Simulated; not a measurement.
# CsF2, a composed functional: a self-consistent calculation at fixed positions

Program: an electronic-structure code (development build), plane waves with its own PAW datasets. The system is an isolated atom, molecule or cluster in a periodic box.

## Input

Lengths are in Å, energies in eV and positions fractional. Keys for the starting density, mixing and convergence are left out.

```yaml
crystal:
  lattice:
    - [12.574107, 0.0, 0.0]
    - [0.0, 12.574107, 0.0]
    - [0.0, 0.0, 12.574107]
  atoms:
    - { symbol: Cs, position: [0.5, 0.5, 0.5] }
    - { symbol: F, position: [0.701790679, 0.5, 0.639988353] }
    - { symbol: F, position: [0.298209321, 0.5, 0.639988353] }
kpoints:
  mp_grid: { grid: [1, 1, 1], shift: [0.0, 0.0, 0.0] }
magnetization:
  spin_polarized: false
scf:
  occupations: { method: gaussian, width: 0.1546 }
  lower_state_search: "off"
hamiltonian:
  pseudopotentials: { kind: paw }
  xc:
    exchange: { pbe: { weight: 1.0, kappa: 0.866, mu: 0.1214 } }
    correlation: pbe
total_charge: 1
basis:
  ecutwfc: 420
```

## Result

- Free energy: -7159.5109 eV per cell, -2386.5036 eV per atom (its zero depends on the PAW datasets)
- Energy extrapolated to zero smearing: -7159.3501 eV per cell
- Valence electrons: 22
- k-points at the start of the run: 1
- Spin: not polarised

Electrons near each atom are the smooth valence density's integral over a sphere (radii in Å: Cs 1.40, F 0.96). The spheres may overlap, only waves up to 11 Å⁻¹ are summed, and the values aren't ionic charges.

| Atom | Electrons |
|---|---|
| Cs 1 | 6.66 |
| F 2 | 6.24 |
| F 3 | 6.24 |

Long-wave Fourier components of the smooth valence density, as its integral over the cell times exp(-iG·r), in electrons:

| h k l | d, Å | Re | Im |
|---|---|---|---|
| 0 0 1 | 12.574 | -16.4 | 10.6 |
| 0 1 0 | 12.574 | -21.4 | 0.00 |
| 1 0 0 | 12.574 | -11.7 | 0.00 |
| 0 1 1 | 8.891 | 15.8 | -10.4 |
| 0 1 -1 | 8.891 | 15.8 | 10.4 |
| 1 0 1 | 8.891 | 9.80 | -3.13 |
| 1 0 -1 | 8.891 | 9.80 | 3.13 |
| 1 1 0 | 8.891 | 11.3 | 0.00 |
| 1 -1 0 | 8.891 | 11.3 | 0.00 |
| 1 1 1 | 7.260 | -9.38 | 3.07 |
| 1 1 -1 | 7.260 | -9.38 | -3.07 |
| 1 -1 1 | 7.260 | -9.38 | 3.07 |
| 1 -1 -1 | 7.260 | -9.38 | -3.07 |
| 0 0 2 | 6.287 | 4.08 | -12.8 |

This state isn't known to be the ground state.
